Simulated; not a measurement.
# HgCl2, r2SCAN: a self-consistent calculation at fixed positions

Program: an electronic-structure code (development build), plane waves with its own PAW datasets. The cell is a known structure type with other elements put in, at an estimated volume, with no exact symmetry. It was generated, and needn't be a real material.

## Input

Lengths are in Å, energies in eV and positions fractional. Keys for the starting density, mixing and convergence are left out.

```yaml
crystal:
  lattice:
    - [3.81944689, -0.09802902, 0.06999987]
    - [-1.99461861, 3.42384171, -0.08793102]
    - [0.16808449, -2.34722539, 6.32295195]
  atoms:
    - { symbol: Hg, position: [0.931352, 0.962026, 0.009412] }
    - { symbol: Cl, position: [0.199515, 0.435891, 0.690405] }
    - { symbol: Cl, position: [0.660761, 0.473588, 0.274339] }
kpoints:
  mp_grid: { grid: [6, 6, 3], shift: [0.5, 0.0, 0.5] }
magnetization:
  spin_polarized: false
scf:
  occupations: { method: fermi_dirac, width: 0.0858 }
hamiltonian:
  pseudopotentials: { kind: paw }
  xc: r2scan
basis:
  ecutwfc: 500
```

## Result

- Free energy: -15996.4936 eV per cell, -5332.1645 eV per atom (its zero depends on the PAW datasets)
- Energy extrapolated to zero smearing: -15996.4936 eV per cell
- Valence electrons: 34
- k-points at the start of the run: 54
- Spin: not polarised

Electrons near each atom are the smooth valence density's integral over a sphere (radii in Å: Hg 1.40, Cl 1.28). The spheres may overlap, only waves up to 11 Å⁻¹ are summed, and the values aren't ionic charges.

| Atom | Electrons |
|---|---|
| Hg 1 | 18.27 |
| Cl 2 | 6.07 |
| Cl 3 | 6.10 |

Long-wave Fourier components of the smooth valence density, as the integral over the cell of the density times exp(-iG·r), in electrons:

| h k l | d, Å | Re | Im |
|---|---|---|---|
| 0 0 1 | 6.282 | 14.4 | -1.31 |
| 0 1 -1 | 3.335 | 14.0 | 4.16 |
| 1 -1 0 | 3.313 | 15.0 | 2.86 |
| 1 -1 1 | 3.240 | 5.69 | -0.26 |
| 1 0 0 | 3.212 | 11.1 | 5.08 |
| 0 1 0 | 3.144 | 5.52 | 0.99 |
| 0 0 2 | 3.141 | 6.51 | -2.99 |
| 1 0 -1 | 3.058 | 4.91 | 3.85 |
| 0 1 -2 | 2.781 | 16.6 | 4.46 |
| 1 -1 -1 | 2.695 | 16.2 | 3.07 |
| 1 0 1 | 2.695 | 15.6 | 7.17 |
| 1 -1 2 | 2.582 | 12.2 | 1.33 |
| 0 1 1 | 2.476 | 11.9 | 2.53 |
| 1 0 -2 | 2.443 | 11.5 | 5.97 |

This state isn't known to be the ground state.
